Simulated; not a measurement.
# LuS2Na, r2SCAN: a self-consistent calculation at fixed positions

Program: an electronic-structure code (development build), plane waves with its own PAW datasets. The cell matches entry 4030533 of the Crystallography Open Database, at 1.049 times its volume per atom.

## Input

Lengths are in Å, energies in eV and positions fractional. Keys for the starting density, mixing and convergence are left out.

```yaml
crystal:
  lattice:
    - [1.97501, 3.420817, 0.0]
    - [-1.97501, 3.420817, 0.0]
    - [0.0, -2.280541, 6.674581]
  atoms:
    - { symbol: Lu, position: [0.0, 0.0, 0.0] }
    - { symbol: S, position: [0.25716, 0.25716, 0.77148] }
    - { symbol: S, position: [0.74284, 0.74284, 0.22852] }
    - { symbol: Na, position: [0.5, 0.5, 0.5] }
kpoints:
  mp_grid: { grid: [5, 5, 3], shift: [0.0, 0.0, 0.0] }
magnetization:
  spin_polarized: false
scf:
  occupations: { method: fermi_dirac }
  lower_state_search: "off"
hamiltonian:
  pseudopotentials: { kind: paw }
  xc: r2scan
basis:
  ecutwfc: 500
```

## Result

- Free energy: -18052.3310 eV per cell, -4513.0828 eV per atom (its zero depends on the PAW datasets)
- Energy extrapolated to zero smearing: -18052.3310 eV per cell
- Valence electrons: 46
- k-points at the start of the run: 24
- Spin: not polarised

Electrons near each atom are the smooth valence density's integral over a sphere (radii in Å: Lu 1.40, S 1.32, Na 1.40). The spheres may overlap, only waves up to 11 Å⁻¹ are summed, and the values aren't ionic charges.

| Atom | Electrons |
|---|---|
| Lu 1 | 22.75 |
| S 2 | 5.42 |
| S 3 | 5.42 |
| Na 4 | 8.24 |

Long-wave Fourier components of the smooth valence density, as its integral over the cell times exp(-iG·r), in electrons:

| h k l | d, Å | Re | Im |
|---|---|---|---|
| 0 0 1 | 6.675 | 15.8 | 0.00 |
| 1 0 0 | 3.372 | 11.0 | 0.00 |
| 0 1 0 | 3.372 | 11.0 | 0.00 |
| 1 1 -1 | 3.372 | 11.0 | 0.00 |
| 0 0 2 | 3.337 | 19.0 | 0.00 |
| 1 0 -1 | 3.237 | 18.6 | 0.00 |
| 0 1 -1 | 3.237 | 18.6 | 0.00 |
| 1 1 0 | 3.237 | 18.6 | 0.00 |
| 1 0 1 | 2.824 | 27.8 | 0.00 |
| 0 1 1 | 2.824 | 27.8 | 0.00 |
| 1 1 -2 | 2.824 | 27.8 | 0.00 |
| 0 1 -2 | 2.601 | 8.50 | 0.00 |
| 1 0 -2 | 2.601 | 8.50 | 0.00 |
| 1 1 1 | 2.601 | 8.50 | 0.00 |

This state isn't known to be the ground state.
